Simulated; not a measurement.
# Ba2Au4S4, PBE0: a self-consistent calculation at fixed positions

Program: an electronic-structure code (development build), plane waves with its own PAW datasets. The cell is strained, with displaced atoms. It was generated, and needn't be a real material.

## Input

Lengths are in Å, energies in eV and positions fractional. Keys for the starting density, mixing and convergence are left out.

```yaml
crystal:
  lattice:
    - [-0.162282, 6.238411, -0.093427]
    - [6.454718, -0.162282, -0.149374]
    - [3.295683, 3.131548, -6.597417]
  atoms:
    - { symbol: Ba, position: [0.364912, 0.627333, 0.744269] }
    - { symbol: Ba, position: [0.630748, 0.36696, 0.255522] }
    - { symbol: Au, position: [0.005622, 0.506358, 0.495088] }
    - { symbol: Au, position: [0.502431, 0.000116, 0.999926] }
    - { symbol: Au, position: [0.006366, 0.001217, 0.494571] }
    - { symbol: Au, position: [0.003972, 0.991826, 0.000464] }
    - { symbol: S, position: [0.136169, 0.384789, 0.237714] }
    - { symbol: S, position: [0.379613, 0.124004, 0.742673] }
    - { symbol: S, position: [0.86191, 0.608687, 0.768138] }
    - { symbol: S, position: [0.622424, 0.870593, 0.264905] }
kpoints:
  mp_grid: { grid: [2, 2, 2], shift: [0, 0, 0] }
magnetization:
  spin_polarized: false
scf:
  occupations: { method: fermi_dirac, width: 0.02 }
hamiltonian:
  pseudopotentials: { kind: paw }
  xc: pbe0
basis:
  ecutwfc: 420
```

## Result

The hybrid ran on the mesh above. Its free energy and density were then corrected to a 3×3×3 mesh, by adding the change that a PBE run showed between the two meshes.

- Free energy: -68125.4657 eV per cell, -6812.5466 eV per atom (its zero depends on the PAW datasets)
- Valence electrons: 120
- k-points at the start of the run: 8
- Spin: not polarised

Electrons near each atom are the smooth valence density's integral over a sphere (radii in Å: Ba 1.40, Au 1.40, S 1.32). The spheres may overlap, only waves up to 11 Å⁻¹ are summed, and the values aren't ionic charges.

| Atom | Electrons |
|---|---|
| Ba 1 | 7.34 |
| Ba 2 | 7.34 |
| Au 3 | 17.85 |
| Au 4 | 17.92 |
| Au 5 | 17.94 |
| Au 6 | 18.04 |
| S 7 | 5.52 |
| S 8 | 5.59 |
| S 9 | 5.46 |
| S 10 | 5.53 |

Long-wave Fourier components of the smooth valence density, as its integral over the cell times exp(-iG·r), in electrons:

| h k l | d, Å | Re | Im |
|---|---|---|---|
| 0 0 1 | 6.468 | -0.26 | -1.14 |
| 0 1 1 | 5.880 | 22.6 | -0.04 |
| 1 0 1 | 5.683 | -21.8 | -0.01 |
| 0 1 0 | 5.661 | 22.7 | 1.16 |
| 1 0 0 | 5.546 | 22.7 | -1.43 |
| 1 -1 0 | 4.600 | -1.19 | -1.50 |
| 1 1 1 | 4.366 | 0.20 | 0.11 |
| 1 -1 -1 | 3.768 | -4.74 | -0.34 |
| 1 -1 1 | 3.730 | 4.67 | -0.98 |
| 1 1 2 | 3.713 | 4.67 | 0.31 |
| 0 1 2 | 3.665 | 32.7 | 1.38 |
| 1 0 2 | 3.599 | 31.2 | 0.53 |
| 1 1 0 | 3.532 | -4.32 | 0.95 |
| 0 1 -1 | 3.508 | 31.7 | 0.39 |

This state isn't known to be the ground state.
